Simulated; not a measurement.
# Yb2V2Mn2, a composed functional: a self-consistent calculation at fixed positions

Program: an electronic-structure code (development build), plane waves with its own PAW datasets. The cell is a known structure type with other elements put in, at an estimated volume. It was generated, and needn't be a real material.

## Input

Lengths are in Å, energies in eV and positions fractional. Keys for the starting density, mixing and convergence are left out.

```yaml
crystal:
  lattice:
    - [2.128021, 3.685838, 0.0]
    - [-2.128021, 3.685838, 0.0]
    - [0.0, 0.0, 6.844088]
  atoms:
    - { symbol: Yb, position: [0.0, 0.0, 0.25], spin: 1.0 }
    - { symbol: Yb, position: [0.0, 0.0, 0.75], spin: 1.0 }
    - { symbol: V, position: [0.3333, 0.3334, 0.0619], spin: 2.0 }
    - { symbol: V, position: [0.6666, 0.6667, 0.5619], spin: 2.0 }
    - { symbol: Mn, position: [0.3333, 0.3334, 0.4778], spin: 4.5 }
    - { symbol: Mn, position: [0.6666, 0.6667, 0.9778], spin: 4.5 }
kpoints:
  mp_grid: { grid: [5, 5, 3], shift: [0, 0, 0] }
magnetization:
  spin_polarized: true
scf:
  occupations: { method: fermi_dirac }
hamiltonian:
  pseudopotentials: { kind: paw }
  xc:
    exchange: pbe
    correlation: pbe
    exx: [{ coeff: 0.265, omega: 0.671 }, { coeff: 0.135 }]
basis:
  ecutwfc: 420
```

## Result

- Free energy: -41200.6221 eV per cell, -6866.7704 eV per atom (its zero depends on the PAW datasets)
- Energy extrapolated to zero smearing: -41200.5698 eV per cell
- Valence electrons: 104
- k-points at the start of the run: 24
- Spin: collinear
- Total spin moment of the cell: about 3.9 μB

Electrons near each atom are the smooth valence density's integral over a sphere (radii in Å: Yb 1.40, V 1.40, Mn 1.40). The spheres may overlap, only waves up to 11 Å⁻¹ are summed, and the values aren't ionic charges. The spin moments are the program's own, from other spheres that don't overlap.

| Atom | Electrons | Spin moment, μB |
|---|---|---|
| Yb 1 | 22.10 | 0.87 |
| Yb 2 | 22.10 | 0.87 |
| V 3 | 12.35 | -2.33 |
| V 4 | 12.35 | -2.33 |
| Mn 5 | 14.48 | 3.77 |
| Mn 6 | 14.48 | 3.77 |

Long-wave Fourier components of the smooth valence density, as its integral over the cell times exp(-iG·r), in electrons:

| h k l | d, Å | Re | Im |
|---|---|---|---|
| 0 1 0 | 3.686 | 15.2 | 0.01 |
| 1 0 0 | 3.686 | 15.2 | -0.01 |
| 1 1 0 | 3.686 | 15.2 | 0.00 |
| 0 0 2 | 3.422 | -0.55 | -6.71 |
| 0 1 1 | 3.245 | -8.44 | 4.45 |
| 0 1 -1 | 3.245 | 8.45 | 4.45 |
| 1 0 1 | 3.245 | -8.45 | 4.45 |
| 1 0 -1 | 3.245 | 8.44 | 4.45 |
| 1 1 1 | 3.245 | 8.45 | -4.45 |
| 1 1 -1 | 3.245 | -8.45 | -4.45 |
| 0 1 2 | 2.508 | -42.5 | 2.57 |
| 0 1 -2 | 2.508 | -42.5 | -2.56 |
| 1 0 2 | 2.508 | -42.5 | 2.56 |
| 1 0 -2 | 2.508 | -42.5 | -2.57 |

This state isn't known to be the ground state.
